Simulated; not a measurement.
# Cl6Cr2, PBE: a self-consistent calculation at fixed positions

Program: an electronic-structure code (development build), plane waves with its own PAW datasets. The cell is a known structure type with other elements put in, at an estimated volume. It was generated, and needn't be a real material.

## Input

Lengths are in Å, energies in eV and positions fractional. Keys for the starting density, mixing and convergence are left out.

```yaml
crystal:
  lattice:
    - [6.18684607, 0.0, 0.0]
    - [-3.09342354, 5.35797265, 0.0]
    - [-3.09342354, 1.78599088, 5.931531]
  atoms:
    - { symbol: Cl, position: [0.7321, 0.9209, 0.2391] }
    - { symbol: Cl, position: [0.0791, 0.5721, 0.2391] }
    - { symbol: Cl, position: [0.4279, 0.2679, 0.2391] }
    - { symbol: Cl, position: [0.2679, 0.0791, 0.7609] }
    - { symbol: Cl, position: [0.9209, 0.4279, 0.7609] }
    - { symbol: Cl, position: [0.5721, 0.7321, 0.7609] }
    - { symbol: Cr, position: [0.3336, 0.6664, 0.0008], spin: 3, spin_axis: [1.0, 3.0e-05, 0.0] }
    - { symbol: Cr, position: [0.6664, 0.3336, 0.9992], spin: 3, spin_axis: [-0.50003, 0.86601, 0.0] }
kpoints:
  mp_grid: { grid: [4, 4, 3], shift: [0.0, 0.0, 0.5] }
magnetization:
  noncollinear: true
  spin_orbit: false
scf:
  occupations: { method: fermi_dirac }
hamiltonian:
  pseudopotentials: { kind: paw }
  xc: pbe
basis:
  ecutwfc: 420
```

## Result

- Free energy: -13241.0180 eV per cell, -1655.1272 eV per atom (its zero depends on the PAW datasets)
- Energy extrapolated to zero smearing: -13241.0174 eV per cell
- Valence electrons: 70
- k-points at the start of the run: 26
- Spin: spinor wavefunctions
- Total spin moment of the cell: about (3.0, 5.2, 0.0) μB

Electrons near each atom are the smooth valence density's integral over a sphere (radii in Å: Cl 1.28, Cr 1.40). The spheres may overlap, only waves up to 11 Å⁻¹ are summed, and the values aren't ionic charges. The spin moments are the program's own, under a smooth weight round each atom that overlaps its neighbours', so an atom can show some of a neighbour's spin and they needn't add up to the total.

| Atom | Electrons | Spin moment (x, y, z), μB |
|---|---|---|
| Cl 1 | 6.17 | 0.00, 0.00, 0.00 |
| Cl 2 | 6.17 | 0.00, 0.00, 0.00 |
| Cl 3 | 6.17 | 0.00, 0.00, 0.00 |
| Cl 4 | 6.17 | 0.00, 0.00, 0.00 |
| Cl 5 | 6.17 | 0.00, 0.00, 0.00 |
| Cl 6 | 6.17 | 0.00, 0.00, 0.00 |
| Cr 7 | 12.98 | 1.36, 2.35, 0.00 |
| Cr 8 | 12.98 | 1.35, 2.35, 0.00 |

Long-wave Fourier components of the smooth valence density, as its integral over the cell times exp(-iG·r), in electrons:

| h k l | d, Å | Re | Im |
|---|---|---|---|
| 0 0 1 | 5.931 | 26.9 | 0.00 |
| 0 1 0 | 5.130 | -13.2 | 0.00 |
| 1 0 0 | 5.130 | -13.2 | 0.00 |
| 1 -1 -1 | 5.130 | -13.2 | 0.00 |
| 0 1 1 | 4.590 | -12.1 | 0.00 |
| 1 0 -1 | 4.590 | -12.1 | 0.00 |
| 1 -1 0 | 4.590 | -12.1 | 0.00 |
| 0 1 -1 | 3.423 | -9.44 | 0.00 |
| 1 0 1 | 3.423 | -9.44 | 0.00 |
| 1 -1 -2 | 3.423 | -9.44 | 0.00 |
| 1 -2 -1 | 3.093 | 8.07 | 0.00 |
| 1 1 0 | 3.093 | 8.07 | 0.00 |
| 2 -1 -1 | 3.093 | 8.07 | 0.00 |
| 0 0 2 | 2.966 | -1.86 | 0.00 |

This state isn't known to be the ground state.
